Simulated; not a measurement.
# Gd2Cs2Cd2S6, r2SCAN: a self-consistent calculation at fixed positions

Program: an electronic-structure code (development build), plane waves with its own PAW datasets. The cell is a known structure type with other elements put in, then strained and with its atoms displaced. It was generated, and needn't be a real material.

## Input

Lengths are in Å, energies in eV and positions fractional. Keys for the starting density, mixing and convergence are left out.

```yaml
crystal:
  lattice:
    - [4.16483, -0.007035, -0.002555]
    - [2.095432, -7.690434, -0.014385]
    - [0.006661, -0.018471, -10.800505]
  atoms:
    - { symbol: Gd, position: [0.967141, 0.023569, 0.004451] }
    - { symbol: Gd, position: [0.029166, 0.980036, 0.515708] }
    - { symbol: Cs, position: [0.794969, 0.508051, 0.745758] }
    - { symbol: Cs, position: [0.202595, 0.506156, 0.251334] }
    - { symbol: Cd, position: [0.483067, 0.061775, 0.742624] }
    - { symbol: Cd, position: [0.544315, 0.921468, 0.231938] }
    - { symbol: S, position: [0.412525, 0.195951, 0.946384] }
    - { symbol: S, position: [0.633338, 0.738843, 0.468917] }
    - { symbol: S, position: [0.566242, 0.735426, 0.030709] }
    - { symbol: S, position: [0.329706, 0.219246, 0.543593] }
    - { symbol: S, position: [0.034664, 0.883707, 0.742422] }
    - { symbol: S, position: [0.938157, 0.098277, 0.236575] }
kpoints:
  mp_grid: { grid: [5, 3, 2], shift: [0.0, 0.0, 0.5] }
magnetization:
  spin_polarized: false
scf:
  occupations: { method: fermi_dirac }
  lower_state_search: standard
hamiltonian:
  pseudopotentials: { kind: paw }
  xc: r2scan
basis:
  ecutwfc: 500
```

## Result

- Free energy: -52036.6796 eV per cell, -4336.3900 eV per atom (its zero depends on the PAW datasets)
- Energy extrapolated to zero smearing: -52036.5208 eV per cell
- Valence electrons: 130
- k-points at the start of the run: 15
- Spin: not polarised

Electrons near each atom are the smooth valence density's integral over a sphere (radii in Å: Gd 1.40, Cs 1.40, Cd 1.40, S 1.32). The spheres may overlap, only waves up to 11 Å⁻¹ are summed, and the values aren't ionic charges.

| Atom | Electrons |
|---|---|
| Gd 1 | 15.91 |
| Gd 2 | 15.83 |
| Cs 3 | 6.68 |
| Cs 4 | 6.68 |
| Cd 5 | 18.96 |
| Cd 6 | 18.77 |
| S 7 | 5.53 |
| S 8 | 5.26 |
| S 9 | 5.22 |
| S 10 | 5.37 |
| S 11 | 5.50 |
| S 12 | 5.45 |

Long-wave Fourier components of the smooth valence density, as its integral over the cell times exp(-iG·r), in electrons:

| h k l | d, Å | Re | Im |
|---|---|---|---|
| 0 0 1 | 10.800 | 1.17 | 2.54 |
| 0 1 0 | 7.687 | 61.2 | 3.01 |
| 0 1 1 | 6.273 | 15.5 | -0.35 |
| 0 1 -1 | 6.253 | -11.5 | -5.65 |
| 0 0 2 | 5.400 | -9.83 | -10.2 |
| 0 1 2 | 4.426 | 3.98 | -9.64 |
| 0 1 -2 | 4.412 | 0.81 | 6.85 |
| 1 1 0 | 4.023 | -11.2 | -0.76 |
| 1 0 0 | 4.016 | -6.90 | 2.61 |
| 0 2 0 | 3.843 | 40.3 | -4.09 |
| 1 1 1 | 3.773 | -2.69 | 0.30 |
| 1 1 -1 | 3.768 | 5.27 | 1.95 |
| 1 0 1 | 3.765 | -0.76 | 5.53 |
| 1 0 -1 | 3.764 | -5.33 | 5.41 |

This state isn't known to be the ground state.
